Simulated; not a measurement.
# Mg16Pt8Si8, PBEsol: a self-consistent calculation at fixed positions

Program: an electronic-structure code (development build), plane waves with its own PAW datasets. The cell is a slab in vacuum. It was generated, and needn't be a real material.

## Input

Lengths are in Å, energies in eV and positions fractional. Keys for the starting density, mixing and convergence are left out.

```yaml
crystal:
  lattice:
    - [4.32201, 0.0, 0.0]
    - [-0.16043, -8.101526, 0.0]
    - [0.0, 0.0, 30.3744524]
  atoms:
    - { symbol: Mg, position: [0.415848, 0.568954, 0.27984044] }
    - { symbol: Mg, position: [0.963695, 0.586248, 0.40214236] }
    - { symbol: Mg, position: [0.433707, 0.592487, 0.52320873] }
    - { symbol: Mg, position: [0.964741, 0.611109, 0.64271681] }
    - { symbol: Mg, position: [0.928519, 0.085076, 0.32459561] }
    - { symbol: Mg, position: [0.441693, 0.101104, 0.44248351] }
    - { symbol: Mg, position: [0.970427, 0.099404, 0.56128178] }
    - { symbol: Mg, position: [0.495752, 0.10418, 0.67961125] }
    - { symbol: Mg, position: [0.438847, 0.925518, 0.28022175] }
    - { symbol: Mg, position: [0.927694, 0.924092, 0.40147465] }
    - { symbol: Mg, position: [0.472074, 0.929384, 0.52374191] }
    - { symbol: Mg, position: [0.977693, 0.942813, 0.63991966] }
    - { symbol: Mg, position: [0.894581, 0.43373, 0.32281696] }
    - { symbol: Mg, position: [0.444409, 0.425624, 0.44194538] }
    - { symbol: Mg, position: [0.968362, 0.450365, 0.55979283] }
    - { symbol: Mg, position: [0.478068, 0.446939, 0.68093678] }
    - { symbol: Pt, position: [0.434725, 0.248427, 0.280282] }
    - { symbol: Pt, position: [0.90729, 0.259153, 0.40260704] }
    - { symbol: Pt, position: [0.440603, 0.274197, 0.52122786] }
    - { symbol: Pt, position: [0.969487, 0.282375, 0.64121383] }
    - { symbol: Pt, position: [0.934354, 0.753357, 0.32552992] }
    - { symbol: Pt, position: [0.455059, 0.77476, 0.44347147] }
    - { symbol: Pt, position: [0.963419, 0.760061, 0.55925387] }
    - { symbol: Pt, position: [0.492476, 0.770729, 0.68022284] }
    - { symbol: Si, position: [0.439718, 0.259509, 0.3617063] }
    - { symbol: Si, position: [0.935143, 0.271735, 0.48249204] }
    - { symbol: Si, position: [0.467155, 0.26405, 0.60275698] }
    - { symbol: Si, position: [0.982711, 0.286104, 0.71700916] }
    - { symbol: Si, position: [0.426687, 0.759327, 0.36073898] }
    - { symbol: Si, position: [0.965252, 0.76763, 0.4802908] }
    - { symbol: Si, position: [0.472274, 0.761274, 0.59894216] }
    - { symbol: Si, position: [0.011864, 0.778734, 0.72015956] }
kpoints:
  mp_grid: { grid: [4, 3, 1], shift: [0.5, 0.0, 0.0] }
magnetization:
  spin_polarized: false
scf:
  occupations: { method: fermi_dirac }
  lower_state_search: "off"
hamiltonian:
  pseudopotentials: { kind: paw }
  xc: pbesol
efield:
  axis: 3
  dipole_correction: true
  amplitude: 0.022
basis:
  ecutwfc: 420
```

## Result

- Free energy: -134646.7436 eV per cell, -4207.7107 eV per atom (its zero depends on the PAW datasets)
- Energy extrapolated to zero smearing: -134646.5813 eV per cell
- Valence electrons: 336
- k-points at the start of the run: 6
- Spin: not polarised

Electrons near each atom are the smooth valence density's integral over a sphere (radii in Å: Mg 1.40, Pt 1.40, Si 1.40). The spheres may overlap, only waves up to 11 Å⁻¹ are summed, and the values aren't ionic charges.

| Atom | Electrons |
|---|---|
| Mg 1 | 9.00 |
| Mg 2 | 9.25 |
| Mg 3 | 9.35 |
| Mg 4 | 9.31 |
| Mg 5 | 9.17 |
| Mg 6 | 9.29 |
| Mg 7 | 9.20 |
| Mg 8 | 9.12 |
| Mg 9 | 8.99 |
| Mg 10 | 9.30 |
| Mg 11 | 9.26 |
| Mg 12 | 9.21 |
| Mg 13 | 9.22 |
| Mg 14 | 9.27 |
| Mg 15 | 9.31 |
| Mg 16 | 9.18 |
| Pt 17 | 16.97 |
| Pt 18 | 17.34 |
| Pt 19 | 17.32 |
| Pt 20 | 17.36 |
| Pt 21 | 17.22 |
| Pt 22 | 17.30 |
| Pt 23 | 17.37 |
| Pt 24 | 17.21 |
| Si 25 | 3.53 |
| Si 26 | 3.59 |
| Si 27 | 3.54 |
| Si 28 | 3.23 |
| Si 29 | 3.57 |
| Si 30 | 3.64 |
| Si 31 | 3.55 |
| Si 32 | 3.12 |

Long-wave Fourier components of the smooth valence density, as its integral over the cell times exp(-iG·r), in electrons:

| h k l | d, Å | Re | Im |
|---|---|---|---|
| 0 0 1 | 30.375 | -224 | -17.7 |
| 0 0 2 | 15.187 | 16.7 | 1.66 |
| 0 0 3 | 10.125 | 72.4 | 19.6 |
| 0 1 0 | 8.101 | -2.53 | 0.48 |
| 0 1 1 | 7.828 | -5.15 | -3.00 |
| 0 1 -1 | 7.828 | 8.80 | -0.31 |
| 0 0 4 | 7.594 | -15.3 | -4.50 |
| 0 1 2 | 7.148 | 1.37 | 3.61 |
| 0 1 -2 | 7.148 | -2.38 | -0.77 |
| 0 1 3 | 6.326 | 5.13 | 0.02 |
| 0 1 -3 | 6.326 | -5.17 | 4.51 |
| 0 0 5 | 6.075 | -45.8 | -24.0 |
| 0 1 4 | 5.540 | -0.26 | -0.57 |
| 0 1 -4 | 5.540 | -0.95 | -3.96 |

This state isn't known to be the ground state.
